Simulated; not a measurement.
# Ba2As2F2Zn2, a composed functional: a self-consistent calculation at fixed positions

Program: an electronic-structure code (development build), plane waves with its own PAW datasets. The cell is a crystal's, with a point defect. It was generated, and needn't be a real material.

## Input

Lengths are in Å, energies in eV and positions fractional. Keys for the starting density, mixing and convergence are left out.

```yaml
crystal:
  lattice:
    - [4.344367, 0.017213, 0.017771]
    - [0.017213, 4.321684, -0.013895]
    - [0.039155, -0.030615, 9.532823]
  atoms:
    - { symbol: Ba, position: [0.765342, 0.790364, 0.358372] }
    - { symbol: Ba, position: [0.265463, 0.241644, 0.657259] }
    - { symbol: As, position: [0.24916, 0.745364, 0.503478] }
    - { symbol: F, position: [0.778913, 0.277234, 0.486666] }
    - { symbol: Zn, position: [0.261093, 0.751681, 0.992465] }
    - { symbol: Zn, position: [0.7784, 0.225538, 0.993111] }
    - { symbol: As, position: [0.257101, 0.248446, 0.183701] }
    - { symbol: F, position: [0.792775, 0.741329, 0.833147] }
kpoints:
  mp_grid: { grid: [4, 4, 2], shift: [0.5, 0.5, 0.0] }
magnetization:
  spin_polarized: false
scf:
  occupations: { method: fermi_dirac }
  lower_state_search: "off"
hamiltonian:
  pseudopotentials: { kind: paw }
  xc: { exchange: { slater: 0.52, pbe: 0.48 }, correlation: lyp }
basis:
  ecutwfc: 420
```

## Result

- Free energy: -29356.3003 eV per cell, -3669.5375 eV per atom (its zero depends on the PAW datasets)
- Energy extrapolated to zero smearing: -29356.2363 eV per cell
- Valence electrons: 88
- k-points at the start of the run: 16
- Spin: not polarised

Electrons near each atom are the smooth valence density's integral over a sphere (radii in Å: Ba 1.40, As 1.40, F 0.96, Zn 1.40). The spheres may overlap, only waves up to 11 Å⁻¹ are summed, and the values aren't ionic charges.

| Atom | Electrons |
|---|---|
| Ba 1 | 7.65 |
| Ba 2 | 7.54 |
| As 3 | 14.57 |
| F 4 | 6.69 |
| Zn 5 | 10.90 |
| Zn 6 | 10.92 |
| As 7 | 13.78 |
| F 8 | 6.56 |

Long-wave Fourier components of the smooth valence density, as the integral over the cell of the density times exp(-iG·r), in electrons:

| h k l | d, Å | Re | Im |
|---|---|---|---|
| 0 0 1 | 9.532 | 0.47 | -5.90 |
| 0 0 2 | 4.766 | 23.9 | -1.06 |
| 1 0 0 | 4.344 | 3.38 | -12.4 |
| 0 1 0 | 4.322 | 1.72 | 0.30 |
| 1 0 1 | 3.965 | -6.28 | 4.56 |
| 0 1 -1 | 3.946 | 10.5 | -6.75 |
| 1 0 -1 | 3.941 | 7.16 | 2.46 |
| 0 1 1 | 3.926 | -6.85 | -8.84 |
| 1 0 2 | 3.224 | -19.6 | 2.35 |
| 0 1 -2 | 3.212 | 18.5 | 9.57 |
| 1 0 -2 | 3.198 | 22.7 | -2.84 |
| 0 1 2 | 3.191 | -18.4 | 10.3 |
| 0 0 3 | 3.178 | -7.21 | 3.75 |
| 1 1 0 | 3.076 | 9.89 | 0.45 |

This state isn't known to be the ground state.
